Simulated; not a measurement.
# S6Cd2Cl2, BLYP: a self-consistent calculation at fixed positions

Program: an electronic-structure code (development build), plane waves with its own PAW datasets. The cell is a known structure type with other elements put in, then strained and with its atoms displaced. It was generated, and needn't be a real material.

## Input

Lengths are in Å, energies in eV and positions fractional. Keys for the starting density, mixing and convergence are left out.

```yaml
crystal:
  lattice:
    - [-0.122963, 3.789586, 0.015385]
    - [6.117848, -2.093657, -0.194626]
    - [0.443117, -0.042231, -9.151873]
  atoms:
    - { symbol: S, position: [0.324813, 0.583974, 0.305124] }
    - { symbol: S, position: [0.707639, 0.425618, 0.710885] }
    - { symbol: Cd, position: [0.979856, 0.980184, 0.513932] }
    - { symbol: Cd, position: [0.987398, 0.029024, 0.011192] }
    - { symbol: Cl, position: [0.601178, 0.252116, 0.056559] }
    - { symbol: Cl, position: [0.366425, 0.75051, 0.950606] }
    - { symbol: S, position: [0.902586, 0.833534, 0.251712] }
    - { symbol: S, position: [0.068488, 0.184064, 0.747135] }
    - { symbol: S, position: [0.29096, 0.714542, 0.559216] }
    - { symbol: S, position: [0.648362, 0.295994, 0.435355] }
kpoints:
  mp_grid: { grid: [5, 3, 2], shift: [0.5, 0.5, 0.5] }
magnetization:
  spin_polarized: false
scf:
  occupations: { method: methfessel_paxton, width: 0.1272 }
  lower_state_search: "off"
hamiltonian:
  pseudopotentials: { kind: paw }
  xc: blyp
basis:
  ecutwfc: 420
```

## Result

- Free energy: -24146.8263 eV per cell, -2414.6826 eV per atom (its zero depends on the PAW datasets)
- Energy extrapolated to zero smearing: -24146.8261 eV per cell
- Valence electrons: 90
- k-points at the start of the run: 15
- Spin: not polarised

Electrons near each atom are the smooth valence density's integral over a sphere (radii in Å: S 1.32, Cd 1.40, Cl 1.28). The spheres may overlap, only waves up to 11 Å⁻¹ are summed, and the values aren't ionic charges.

| Atom | Electrons |
|---|---|
| S 1 | 5.00 |
| S 2 | 4.97 |
| Cd 3 | 18.85 |
| Cd 4 | 18.99 |
| Cl 5 | 6.33 |
| Cl 6 | 6.22 |
| S 7 | 5.31 |
| S 8 | 5.25 |
| S 9 | 5.23 |
| S 10 | 5.09 |

Long-wave Fourier components of the smooth valence density, as its integral over the cell times exp(-iG·r), in electrons:

| h k l | d, Å | Re | Im |
|---|---|---|---|
| 0 0 1 | 9.134 | -1.04 | 0.03 |
| 0 1 0 | 6.031 | 28.5 | -0.88 |
| 0 1 1 | 5.226 | 8.69 | -5.66 |
| 0 1 -1 | 4.860 | -0.46 | -5.10 |
| 0 0 2 | 4.567 | 31.9 | -4.69 |
| 0 1 2 | 3.787 | 27.4 | -5.54 |
| 1 -1 0 | 3.679 | 23.4 | 2.98 |
| 1 0 0 | 3.545 | 23.6 | 2.64 |
| 0 1 -2 | 3.510 | 31.9 | 4.89 |
| 1 -1 -1 | 3.447 | -0.29 | 4.85 |
| 1 -1 1 | 3.378 | -2.26 | 2.84 |
| 1 0 1 | 3.326 | -1.07 | 1.13 |
| 1 0 -1 | 3.285 | -4.09 | -2.24 |
| 0 0 3 | 3.045 | 6.04 | -0.18 |

This state isn't known to be the ground state.
